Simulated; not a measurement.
# B2ScW, r2SCAN: a self-consistent calculation at fixed positions

Program: an electronic-structure code (development build), plane waves with its own PAW datasets. The cell is a known structure type with other elements put in, then strained and with its atoms displaced. It was generated, and needn't be a real material.

## Input

Lengths are in Å, energies in eV and positions fractional. Keys for the starting density, mixing and convergence are left out.

```yaml
crystal:
  lattice:
    - [-0.001041, 2.859414, 2.862477]
    - [2.855308, 0.000594, 2.860841]
    - [2.857187, 2.859658, -0.001284]
  atoms:
    - { symbol: B, position: [0.233229, 0.260536, 0.268719] }
    - { symbol: B, position: [0.757627, 0.750278, 0.747162] }
    - { symbol: Sc, position: [0.481753, 0.50446, 0.497239] }
    - { symbol: W, position: [0.989046, 0.982429, 0.015855] }
kpoints:
  mp_grid: { grid: [5, 5, 5], shift: [0.0, 0.0, 0.0] }
magnetization:
  spin_polarized: false
scf:
  occupations: { method: fermi_dirac }
  lower_state_search: "off"
hamiltonian:
  pseudopotentials: { kind: paw }
  xc: r2scan
basis:
  ecutwfc: 500
```

## Result

- Free energy: -12849.3756 eV per cell, -3212.3439 eV per atom (its zero depends on the PAW datasets)
- Energy extrapolated to zero smearing: -12849.3076 eV per cell
- Valence electrons: 31
- k-points at the start of the run: 63
- Spin: not polarised

Electrons near each atom are the smooth valence density's integral over a sphere (radii in Å: B 1.15, Sc 1.40, W 1.40). The spheres may overlap, only waves up to 11 Å⁻¹ are summed, and the values aren't ionic charges.

| Atom | Electrons |
|---|---|
| B 1 | 2.74 |
| B 2 | 2.74 |
| Sc 3 | 10.11 |
| W 4 | 12.64 |

Long-wave Fourier components of the smooth valence density, as its integral over the cell times exp(-iG·r), in electrons:

| h k l | d, Å | Re | Im |
|---|---|---|---|
| 0 0 1 | 3.303 | 1.00 | -0.95 |
| 1 0 0 | 3.303 | 1.55 | -0.23 |
| 1 1 1 | 3.301 | 1.36 | -0.07 |
| 0 1 0 | 3.300 | 1.11 | 1.13 |
| 1 1 0 | 2.862 | 10.4 | 1.84 |
| 1 0 1 | 2.859 | 10.5 | 0.66 |
| 0 1 1 | 2.857 | 10.6 | 0.25 |
| 1 0 -1 | 2.023 | 8.93 | 1.13 |
| 2 1 1 | 2.023 | 8.90 | 1.43 |
| 0 1 -1 | 2.023 | 8.88 | 0.64 |
| 1 1 2 | 2.021 | 8.94 | 0.30 |
| 1 2 1 | 2.021 | 8.90 | 0.94 |
| 1 -1 0 | 2.021 | 8.95 | 0.47 |
| 2 1 0 | 1.726 | -0.51 | 0.08 |

This state isn't known to be the ground state.
